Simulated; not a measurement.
# CuGaC4N4, PBE +U: a self-consistent calculation at fixed positions

Program: an electronic-structure code (development build), plane waves with its own PAW datasets. The cell is a known structure type with other elements put in, at an estimated volume. It was generated, and needn't be a real material.

## Input

Lengths are in Å, energies in eV and positions fractional. Keys for the starting density, mixing and convergence are left out.

```yaml
crystal:
  lattice:
    - [5.687954, 0.0, 0.0]
    - [0.0, 5.687954, 0.0]
    - [0.0, 0.0, 5.687954]
  atoms:
    - { symbol: Cu, position: [0.5, 0.5, 0.5] }
    - { symbol: Ga, position: [0.0, 0.0, 0.0] }
    - { symbol: C, position: [0.83125, 0.16875, 0.16875] }
    - { symbol: C, position: [0.16875, 0.16875, 0.83125] }
    - { symbol: C, position: [0.16875, 0.83125, 0.16875] }
    - { symbol: C, position: [0.83125, 0.83125, 0.83125] }
    - { symbol: "N", position: [0.7101, 0.2899, 0.2899] }
    - { symbol: "N", position: [0.2899, 0.2899, 0.7101] }
    - { symbol: "N", position: [0.2899, 0.7101, 0.2899] }
    - { symbol: "N", position: [0.7101, 0.7101, 0.7101] }
kpoints:
  mp_grid: { grid: [3, 3, 3], shift: [0.5, 0.5, 0.5] }
magnetization:
  spin_polarized: false
scf:
  occupations: { method: fermi_dirac }
hamiltonian:
  pseudopotentials: { kind: paw }
  xc: pbe
  hubbard:
    projectors: all-electron-ortho-atomic
    sites: [{ species: Cu, l: d, u_eff: 4.29 }]
    double_counting: amf
basis:
  ecutwfc: 420
```

## Result

- Free energy: -12939.8141 eV per cell, -1293.9814 eV per atom (its zero depends on the PAW datasets)
- Energy extrapolated to zero smearing: -12939.8141 eV per cell
- Valence electrons: 68
- k-points at the start of the run: 4
- Spin: not polarised

Electrons near each atom are the smooth valence density's integral over a sphere (radii in Å: Cu 1.40, Ga 1.40, C 1.06, N 1.02). The spheres may overlap, only waves up to 11 Å⁻¹ are summed, and the values aren't ionic charges.

| Atom | Electrons |
|---|---|
| Cu 1 | 18.59 |
| Ga 2 | 14.94 |
| C 3 | 4.79 |
| C 4 | 4.79 |
| C 5 | 4.79 |
| C 6 | 4.79 |
| N 7 | 5.19 |
| N 8 | 5.19 |
| N 9 | 5.19 |
| N 10 | 5.19 |

Eigenvalues of the Hubbard occupation matrices (for one spin):

- Cu 1 3d: 0.97 0.97 0.97 0.97 0.97

Long-wave Fourier components of the smooth valence density, as its integral over the cell times exp(-iG·r), in electrons:

| h k l | d, Å | Re | Im |
|---|---|---|---|
| 0 0 1 | 5.688 | -3.86 | 0.00 |
| 0 1 0 | 5.688 | -3.86 | 0.00 |
| 1 0 0 | 5.688 | -3.86 | 0.00 |
| 0 1 1 | 4.022 | 30.2 | 0.00 |
| 0 1 -1 | 4.022 | 30.2 | 0.00 |
| 1 0 1 | 4.022 | 30.2 | 0.00 |
| 1 0 -1 | 4.022 | 30.2 | 0.00 |
| 1 1 0 | 4.022 | 30.2 | 0.00 |
| 1 -1 0 | 4.022 | 30.2 | 0.00 |
| 1 1 1 | 3.284 | -4.56 | -19.6 |
| 1 1 -1 | 3.284 | -4.56 | 19.6 |
| 1 -1 1 | 3.284 | -4.56 | 19.6 |
| 1 -1 -1 | 3.284 | -4.56 | -19.6 |
| 0 0 2 | 2.844 | 7.51 | 0.00 |

This state isn't known to be the ground state.
